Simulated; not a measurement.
# PdS, r2SCAN +U: a self-consistent calculation at fixed positions

Program: an electronic-structure code (development build), plane waves with its own PAW datasets. The cell is a known structure type with other elements put in, at an estimated volume. It was generated, and needn't be a real material.

## Input

Lengths are in Å, energies in eV and positions fractional. Keys for the starting density, mixing and convergence are left out.

```yaml
crystal:
  lattice:
    - [0.0, 2.59835032, 2.59835032]
    - [2.59835032, 0.0, 2.59835032]
    - [2.59835032, 2.59835032, 0.0]
  atoms:
    - { symbol: Pd, position: [0.0, 0.0, 0.0], spin: 2.0 }
    - { symbol: S, position: [0.5, 0.5, 0.5] }
kpoints:
  mp_grid: { grid: [6, 6, 6], shift: [0.0, 0.0, 0.0] }
magnetization:
  spin_polarized: true
scf:
  occupations: { method: fermi_dirac, width: 0.0617 }
hamiltonian:
  pseudopotentials: { kind: paw }
  xc: r2scan
  hubbard:
    projectors: all-electron-ortho-atomic
    sites: [{ species: Pd, l: d, u_eff: 2.31 }]
basis:
  ecutwfc: 500
```

## Result

- Free energy: -7891.0933 eV per cell, -3945.5466 eV per atom (its zero depends on the PAW datasets)
- Energy extrapolated to zero smearing: -7891.0858 eV per cell
- Valence electrons: 24
- k-points at the start of the run: 16
- Spin: collinear, with every site's spin moment under 0.01 μB

Electrons near each atom are the smooth valence density's integral over a sphere (radii in Å: Pd 1.40, S 1.32). The spheres may overlap, only waves up to 11 Å⁻¹ are summed, and the values aren't ionic charges.

| Atom | Electrons |
|---|---|
| Pd 1 | 17.18 |
| S 2 | 5.24 |

Eigenvalues of the Hubbard occupation matrices (spin up; spin down):

- Pd 1 4d: 0.80 0.80 0.99 0.99 0.99; 0.80 0.80 0.99 0.99 0.99

Long-wave Fourier components of the smooth valence density, as the integral over the cell of the density times exp(-iG·r), in electrons:

| h k l | d, Å | Re | Im |
|---|---|---|---|
| 0 0 1 | 3.000 | 9.09 | 0.00 |
| 0 1 0 | 3.000 | 9.09 | 0.00 |
| 1 0 0 | 3.000 | 9.09 | 0.00 |
| 1 1 1 | 3.000 | 9.09 | 0.00 |
| 0 1 1 | 2.598 | 12.1 | 0.00 |
| 1 0 1 | 2.598 | 12.1 | 0.00 |
| 1 1 0 | 2.598 | 12.1 | 0.00 |
| 0 1 -1 | 1.837 | 6.97 | 0.00 |
| 1 0 -1 | 1.837 | 6.97 | 0.00 |
| 1 1 2 | 1.837 | 6.97 | 0.00 |
| 1 2 1 | 1.837 | 6.97 | 0.00 |
| 1 -1 0 | 1.837 | 6.97 | 0.00 |
| 2 1 1 | 1.837 | 6.97 | 0.00 |
| 0 1 2 | 1.567 | 4.65 | 0.00 |

This state isn't known to be the ground state.
